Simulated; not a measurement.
# Ta2S6Ag2, PBEsol: a self-consistent calculation at fixed positions

Program: an electronic-structure code (development build), plane waves with its own PAW datasets. The cell is strained, with displaced atoms. It was generated, and needn't be a real material.

## Input

Lengths are in Å, energies in eV and positions fractional. Keys for the starting density, mixing and convergence are left out.

```yaml
crystal:
  lattice:
    - [3.457491, 0.069071, -0.063676]
    - [1.584886, -6.911634, 0.00459]
    - [0.14617, 0.040149, -7.659626]
  atoms:
    - { symbol: Ta, position: [0.264595, 0.474511, 0.746345] }
    - { symbol: Ta, position: [0.736696, 0.523113, 0.252128] }
    - { symbol: S, position: [0.897321, 0.21415, 0.743118] }
    - { symbol: S, position: [0.108898, 0.786764, 0.242995] }
    - { symbol: Ag, position: [0.989184, 0.992316, 0.506453] }
    - { symbol: Ag, position: [0.988465, 0.995455, 0.009566] }
    - { symbol: S, position: [0.667608, 0.65586, 0.579387] }
    - { symbol: S, position: [0.343677, 0.343907, 0.073776] }
    - { symbol: S, position: [0.318898, 0.336797, 0.428271] }
    - { symbol: S, position: [0.661183, 0.649055, 0.931475] }
kpoints:
  mp_grid: { grid: [5, 3, 3], shift: [0.5, 0.0, 0.5] }
magnetization:
  spin_polarized: false
scf:
  occupations: { method: fermi_dirac }
  lower_state_search: "off"
hamiltonian:
  pseudopotentials: { kind: paw }
  xc: pbesol
basis:
  ecutwfc: 420
```

## Result

- Free energy: -39973.8102 eV per cell, -3997.3810 eV per atom (its zero depends on the PAW datasets)
- Energy extrapolated to zero smearing: -39973.8005 eV per cell
- Valence electrons: 100
- k-points at the start of the run: 23
- Spin: not polarised

Electrons near each atom are the smooth valence density's integral over a sphere (radii in Å: Ta 1.40, S 1.32, Ag 1.40). The spheres may overlap, only waves up to 11 Å⁻¹ are summed, and the values aren't ionic charges.

| Atom | Electrons |
|---|---|
| Ta 1 | 11.29 |
| Ta 2 | 11.23 |
| S 3 | 5.50 |
| S 4 | 5.53 |
| Ag 5 | 18.06 |
| Ag 6 | 18.04 |
| S 7 | 5.45 |
| S 8 | 5.40 |
| S 9 | 5.40 |
| S 10 | 5.42 |

Long-wave Fourier components of the smooth valence density, as its integral over the cell times exp(-iG·r), in electrons:

| h k l | d, Å | Re | Im |
|---|---|---|---|
| 0 0 1 | 7.655 | -0.30 | -0.28 |
| 0 1 0 | 6.942 | 3.68 | 0.90 |
| 0 1 -1 | 5.167 | -5.16 | 0.73 |
| 0 1 1 | 5.119 | 5.13 | -0.28 |
| 0 0 2 | 3.828 | 14.1 | -4.06 |
| 0 2 0 | 3.471 | 31.4 | 2.16 |
| 1 0 0 | 3.384 | 24.6 | 1.75 |
| 0 1 -2 | 3.365 | 35.7 | 3.53 |
| 0 1 2 | 3.339 | 36.1 | -1.54 |
| 1 1 0 | 3.320 | 25.3 | 2.60 |
| 0 2 -1 | 3.172 | -2.78 | -0.34 |
| 0 2 1 | 3.150 | 3.07 | -0.64 |
| 1 0 1 | 3.140 | 5.41 | -0.12 |
| 1 1 1 | 3.084 | -4.98 | -0.30 |

This state isn't known to be the ground state.
